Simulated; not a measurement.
# Ge4Cu4La3, r2SCAN with spin-orbit coupling: a self-consistent calculation at fixed positions

Program: an electronic-structure code (development build), plane waves with its own PAW datasets. The cell is a known structure type with other elements put in, at an estimated volume. It was generated, and needn't be a real material.

## Input

Lengths are in Å, energies in eV and positions fractional. Keys for the starting density, mixing and convergence are left out.

```yaml
crystal:
  lattice:
    - [0.0, 0.0, 4.258655]
    - [0.0, -6.764913, 0.0]
    - [7.072879, 3.382457, -2.129328]
  atoms:
    - { symbol: Ge, position: [0.5, 0.804, 0.0] }
    - { symbol: Ge, position: [0.5, 0.196, 0.0] }
    - { symbol: Cu, position: [0.3316, 0.1416, 0.6632] }
    - { symbol: Cu, position: [0.6684, 0.8584, 0.3368] }
    - { symbol: Cu, position: [0.3316, 0.5216, 0.6632] }
    - { symbol: Cu, position: [0.6684, 0.4784, 0.3368] }
    - { symbol: La, position: [0.1293, 0.1293, 0.2586] }
    - { symbol: La, position: [0.8707, 0.8707, 0.7414] }
    - { symbol: La, position: [0.0, 0.5, 0.0] }
    - { symbol: Ge, position: [0.211, 0.711, 0.422] }
    - { symbol: Ge, position: [0.789, 0.289, 0.578] }
kpoints:
  mp_grid: { grid: [5, 3, 3], shift: [0.5, 0.0, 0.5] }
magnetization:
  noncollinear: true
  spin_orbit: true
scf:
  occupations: { method: fermi_dirac }
hamiltonian:
  pseudopotentials: { kind: paw_fr }
  xc: r2scan
basis:
  ecutwfc: 500
```

## Result

- Free energy: -62477.3605 eV per cell, -5679.7600 eV per atom (its zero depends on the PAW datasets)
- Energy extrapolated to zero smearing: -62477.3111 eV per cell
- Valence electrons: 165
- k-points at the start of the run: 45 (the crystal's symmetry wasn't imposed)
- Spin: spinor wavefunctions, with every site's spin moment under 0.01 μB

Electrons near each atom are the smooth valence density's integral over a sphere (radii in Å: Ge 1.40, Cu 1.40, La 1.40). The spheres may overlap, only waves up to 11 Å⁻¹ are summed, and the values aren't ionic charges.

| Atom | Electrons |
|---|---|
| Ge 1 | 13.29 |
| Ge 2 | 13.29 |
| Cu 3 | 18.69 |
| Cu 4 | 18.69 |
| Cu 5 | 18.69 |
| Cu 6 | 18.69 |
| La 7 | 8.33 |
| La 8 | 8.33 |
| La 9 | 8.24 |
| Ge 10 | 13.18 |
| Ge 11 | 13.18 |

Long-wave Fourier components of the smooth valence density, as its integral over the cell times exp(-iG·r), in electrons:

| h k l | d, Å | Re | Im |
|---|---|---|---|
| 0 0 1 | 7.073 | -26.3 | 0.00 |
| 0 1 -1 | 6.103 | -7.34 | 0.00 |
| 0 1 0 | 6.103 | -7.34 | 0.00 |
| 1 0 -1 | 4.078 | -34.6 | 0.00 |
| 1 0 0 | 4.078 | -34.6 | 0.00 |
| 0 1 -2 | 3.868 | 31.3 | 0.00 |
| 0 1 1 | 3.868 | 31.3 | 0.00 |
| 1 -1 0 | 3.604 | -0.20 | 0.00 |
| 1 1 -1 | 3.604 | -0.20 | 0.00 |
| 0 0 2 | 3.536 | -0.84 | 0.00 |
| 0 2 -1 | 3.382 | -25.7 | 0.00 |
| 1 1 -2 | 3.211 | -5.29 | 0.00 |
| 1 -1 -1 | 3.211 | -5.29 | 0.00 |
| 1 -1 1 | 3.211 | -5.29 | 0.00 |

This state isn't known to be the ground state.
